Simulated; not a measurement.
# Co4Sn4, r2SCAN +U with spin-orbit coupling: a self-consistent calculation at fixed positions

Program: an electronic-structure code (development build), plane waves with its own PAW datasets. The cell is a known structure type with other elements put in, at an estimated volume. It was generated, and needn't be a real material.

## Input

Lengths are in Å, energies in eV and positions fractional. Keys for the starting density, mixing and convergence are left out.

```yaml
crystal:
  lattice:
    - [5.683672, 0.0, 0.0]
    - [0.0, 3.530174, 0.0]
    - [0.0, 0.0, 6.273798]
  atoms:
    - { symbol: Co, position: [0.0053, 0.25, 0.2037], spin: 3, spin_axis: [1.0, 0.0, 0.0] }
    - { symbol: Co, position: [0.4947, 0.75, 0.7037], spin: 3, spin_axis: [1.0, 0.0, 0.0] }
    - { symbol: Co, position: [0.5053, 0.25, 0.2963], spin: 3, spin_axis: [1.0, 0.0, 0.0] }
    - { symbol: Co, position: [0.9947, 0.75, 0.7963], spin: 3, spin_axis: [1.0, 0.0, 0.0] }
    - { symbol: Sn, position: [0.1992, 0.25, 0.5808] }
    - { symbol: Sn, position: [0.3008, 0.75, 0.0808] }
    - { symbol: Sn, position: [0.6992, 0.25, 0.9192] }
    - { symbol: Sn, position: [0.8008, 0.75, 0.4192] }
kpoints:
  mp_grid: { grid: [3, 5, 3], shift: [0.0, 0.5, 0.5] }
magnetization:
  noncollinear: true
  spin_orbit: true
scf:
  occupations: { method: fermi_dirac }
hamiltonian:
  pseudopotentials: { kind: paw_fr }
  xc: r2scan
  hubbard:
    projectors: all-electron-ortho-atomic
    sites: [{ species: Co, l: d, u_eff: 3.37 }]
basis:
  ecutwfc: 500
```

## Result

- Free energy: -44625.5291 eV per cell, -5578.1911 eV per atom (its zero depends on the PAW datasets)
- Energy extrapolated to zero smearing: -44625.5039 eV per cell
- Valence electrons: 124
- k-points at the start of the run: 45 (the crystal's symmetry wasn't imposed)
- Spin: spinor wavefunctions
- Total spin moment of the cell: about (0.0, 0.0, 0.0) μB

Electrons near each atom are the smooth valence density's integral over a sphere (radii in Å: Co 1.39, Sn 1.40). The spheres may overlap, only waves up to 11 Å⁻¹ are summed, and the values aren't ionic charges. The spin moments are the program's own, under a smooth weight round each atom that overlaps its neighbours', so an atom can show some of a neighbour's spin and they needn't add up to the total.

| Atom | Electrons | Spin moment (x, y, z), μB |
|---|---|---|
| Co 1 | 16.88 | 1.58, 0.00, 0.00 |
| Co 2 | 16.88 | 1.58, 0.00, 0.00 |
| Co 3 | 16.88 | -1.58, 0.00, 0.00 |
| Co 4 | 16.88 | -1.58, 0.00, 0.00 |
| Sn 5 | 12.64 | -0.01, 0.00, 0.00 |
| Sn 6 | 12.64 | -0.01, 0.00, 0.00 |
| Sn 7 | 12.64 | 0.01, 0.00, 0.00 |
| Sn 8 | 12.64 | 0.01, 0.00, 0.00 |

Eigenvalues of the Hubbard occupation matrices (spin and orbital together):

- Co 1 3d: 0.18 0.25 0.83 0.90 0.91 0.93 0.94 0.97 0.97 0.98
- Co 2 3d: 0.18 0.25 0.83 0.90 0.91 0.93 0.94 0.97 0.97 0.98
- Co 3 3d: 0.18 0.25 0.83 0.90 0.91 0.93 0.94 0.97 0.97 0.98
- Co 4 3d: 0.18 0.25 0.83 0.90 0.91 0.93 0.94 0.97 0.97 0.98

Long-wave Fourier components of the smooth valence density, as its integral over the cell times exp(-iG·r), in electrons:

| h k l | d, Å | Re | Im |
|---|---|---|---|
| 1 0 1 | 4.212 | 5.22 | 0.00 |
| 1 0 -1 | 4.212 | 5.22 | 0.00 |
| 0 0 2 | 3.137 | -25.3 | 0.00 |
| 0 1 1 | 3.077 | -32.8 | 0.00 |
| 0 1 -1 | 3.077 | 32.8 | 0.00 |
| 2 0 0 | 2.842 | 24.0 | 0.00 |
| 1 0 2 | 2.746 | -25.1 | 0.00 |
| 1 0 -2 | 2.746 | 25.1 | 0.00 |
| 1 1 1 | 2.706 | 24.2 | 0.00 |
| 1 1 -1 | 2.706 | 24.2 | 0.00 |
| 1 -1 1 | 2.706 | -24.2 | 0.00 |
| 1 -1 -1 | 2.706 | -24.2 | 0.00 |
| 2 0 1 | 2.589 | 5.30 | 0.00 |
| 2 0 -1 | 2.589 | -5.30 | 0.00 |

This state isn't known to be the ground state.
